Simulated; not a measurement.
# Ba3Sb3Na3, r2SCAN: a self-consistent calculation at fixed positions

Program: an electronic-structure code (development build), plane waves with its own PAW datasets. The cell is a known structure type with other elements put in, then strained and with its atoms displaced. It was generated, and needn't be a real material.

## Input

Lengths are in Å, energies in eV and positions fractional. Keys for the starting density, mixing and convergence are left out.

```yaml
crystal:
  lattice:
    - [4.311183, 7.323748, 0.002782]
    - [-4.165038, 7.23937, -0.005356]
    - [0.004823, -0.000881, 5.040859]
  atoms:
    - { symbol: Ba, position: [0.415616, 0.602083, 0.995441] }
    - { symbol: Ba, position: [0.600217, 0.960962, 0.004408] }
    - { symbol: Ba, position: [0.014403, 0.406692, 0.983772] }
    - { symbol: Sb, position: [0.978129, 0.010321, 0.981212] }
    - { symbol: Na, position: [0.238241, 0.00779, 0.477618] }
    - { symbol: Na, position: [0.009553, 0.734232, 0.469751] }
    - { symbol: Na, position: [0.749767, 0.250089, 0.494902] }
    - { symbol: Sb, position: [0.631916, 0.687187, 0.471949] }
    - { symbol: Sb, position: [0.337888, 0.342233, 0.50475] }
kpoints:
  mp_grid: { grid: [3, 3, 4], shift: [0.0, 0.0, 0.0] }
magnetization:
  spin_polarized: false
scf:
  occupations: { method: fermi_dirac }
  lower_state_search: "off"
hamiltonian:
  pseudopotentials: { kind: paw }
  xc: r2scan
basis:
  ecutwfc: 500
```

## Result

- Free energy: -41865.6159 eV per cell, -4651.7351 eV per atom (its zero depends on the PAW datasets)
- Energy extrapolated to zero smearing: -41865.6156 eV per cell
- Valence electrons: 102
- k-points at the start of the run: 19
- Spin: not polarised

Electrons near each atom are the smooth valence density's integral over a sphere (radii in Å: Ba 1.40, Sb 1.40, Na 1.40). The spheres may overlap, only waves up to 11 Å⁻¹ are summed, and the values aren't ionic charges.

| Atom | Electrons |
|---|---|
| Ba 1 | 7.37 |
| Ba 2 | 7.38 |
| Ba 3 | 7.34 |
| Sb 4 | 13.17 |
| Na 5 | 8.28 |
| Na 6 | 8.27 |
| Na 7 | 8.27 |
| Sb 8 | 13.27 |
| Sb 9 | 13.19 |

Long-wave Fourier components of the smooth valence density, as the integral over the cell of the density times exp(-iG·r), in electrons:

| h k l | d, Å | Re | Im |
|---|---|---|---|
| 1 0 0 | 7.389 | 0.57 | -0.24 |
| 1 1 0 | 7.280 | 3.82 | -0.67 |
| 0 1 0 | 7.262 | 3.09 | 2.12 |
| 0 0 1 | 5.041 | -16.3 | -2.51 |
| 2 1 0 | 4.249 | 19.1 | 9.67 |
| 1 -1 0 | 4.237 | 20.0 | 4.47 |
| 1 2 0 | 4.176 | 19.6 | -8.60 |
| 1 0 1 | 4.167 | 14.0 | 4.80 |
| 1 0 -1 | 4.161 | 12.1 | 1.72 |
| 1 1 -1 | 4.145 | 10.5 | -1.99 |
| 0 1 -1 | 4.144 | 7.91 | 0.24 |
| 1 1 1 | 4.144 | 7.49 | 1.25 |
| 0 1 1 | 4.137 | 15.0 | 0.80 |
| 2 0 0 | 3.695 | 5.63 | -1.49 |

This state isn't known to be the ground state.
